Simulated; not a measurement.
# CsCrP2S7, PBE: a self-consistent calculation at fixed positions

Program: an electronic-structure code (development build), plane waves with its own PAW datasets. The cell is strained, with displaced atoms. It was generated, and needn't be a real material.

## Input

Lengths are in Å, energies in eV and positions fractional. Keys for the starting density, mixing and convergence are left out.

```yaml
crystal:
  lattice:
    - [4.077215, 4.80247, 0.047726]
    - [4.189222, -4.90322, -0.013631]
    - [0.829764, -0.053446, -6.623465]
  atoms:
    - { symbol: Cs, position: [0.906265, 0.106401, 0.99868] }
    - { symbol: Cr, position: [0.488556, 0.510738, 0.496319] }
    - { symbol: P, position: [0.938729, 0.655117, 0.57718] }
    - { symbol: P, position: [0.333884, 0.067536, 0.42158] }
    - { symbol: S, position: [0.669889, 0.644151, 0.76695] }
    - { symbol: S, position: [0.365807, 0.325721, 0.243069] }
    - { symbol: S, position: [0.844884, 0.531246, 0.326872] }
    - { symbol: S, position: [0.471972, 0.154298, 0.672057] }
    - { symbol: S, position: [0.18287, 0.552218, 0.723551] }
    - { symbol: S, position: [0.45807, 0.840441, 0.283183] }
    - { symbol: S, position: [0.989886, 0.99158, 0.504334] }
kpoints:
  mp_grid: { grid: [3, 3, 3], shift: [0.0, 0.0, 0.5] }
magnetization:
  spin_polarized: false
scf:
  occupations: { method: fermi_dirac }
  lower_state_search: "off"
hamiltonian:
  pseudopotentials: { kind: paw }
  xc: pbe
basis:
  ecutwfc: 420
```

## Result

- Free energy: -16878.9826 eV per cell, -1534.4530 eV per atom (its zero depends on the PAW datasets)
- Energy extrapolated to zero smearing: -16878.8274 eV per cell
- Valence electrons: 75
- k-points at the start of the run: 14
- Spin: not polarised

Electrons near each atom are the smooth valence density's integral over a sphere (radii in Å: Cs 1.40, Cr 1.40, P 1.39, S 1.32). The spheres may overlap, only waves up to 11 Å⁻¹ are summed, and the values aren't ionic charges.

| Atom | Electrons |
|---|---|
| Cs 1 | 6.70 |
| Cr 2 | 13.52 |
| P 3 | 5.59 |
| P 4 | 5.73 |
| S 5 | 5.48 |
| S 6 | 5.64 |
| S 7 | 5.48 |
| S 8 | 5.46 |
| S 9 | 5.45 |
| S 10 | 5.45 |
| S 11 | 5.47 |

Long-wave Fourier components of the smooth valence density, as its integral over the cell times exp(-iG·r), in electrons:

| h k l | d, Å | Re | Im |
|---|---|---|---|
| 0 0 1 | 6.626 | -23.7 | -0.11 |
| 0 1 0 | 6.334 | -10.3 | 0.68 |
| 1 0 0 | 6.199 | -10.9 | -0.67 |
| 1 -1 0 | 4.851 | 15.4 | -2.94 |
| 0 1 1 | 4.829 | 8.52 | -8.03 |
| 1 0 1 | 4.725 | 9.64 | 8.02 |
| 0 1 -1 | 4.364 | 13.7 | -2.05 |
| 1 0 -1 | 4.351 | 13.5 | 1.38 |
| 1 1 0 | 4.103 | 5.12 | 0.32 |
| 1 -1 -1 | 3.939 | -8.78 | 9.47 |
| 1 -1 1 | 3.890 | -9.98 | 9.18 |
| 1 1 1 | 3.692 | -9.66 | -0.36 |
| 1 1 -1 | 3.315 | 0.53 | -1.19 |
| 0 0 2 | 3.313 | 3.55 | 0.98 |

This state isn't known to be the ground state.
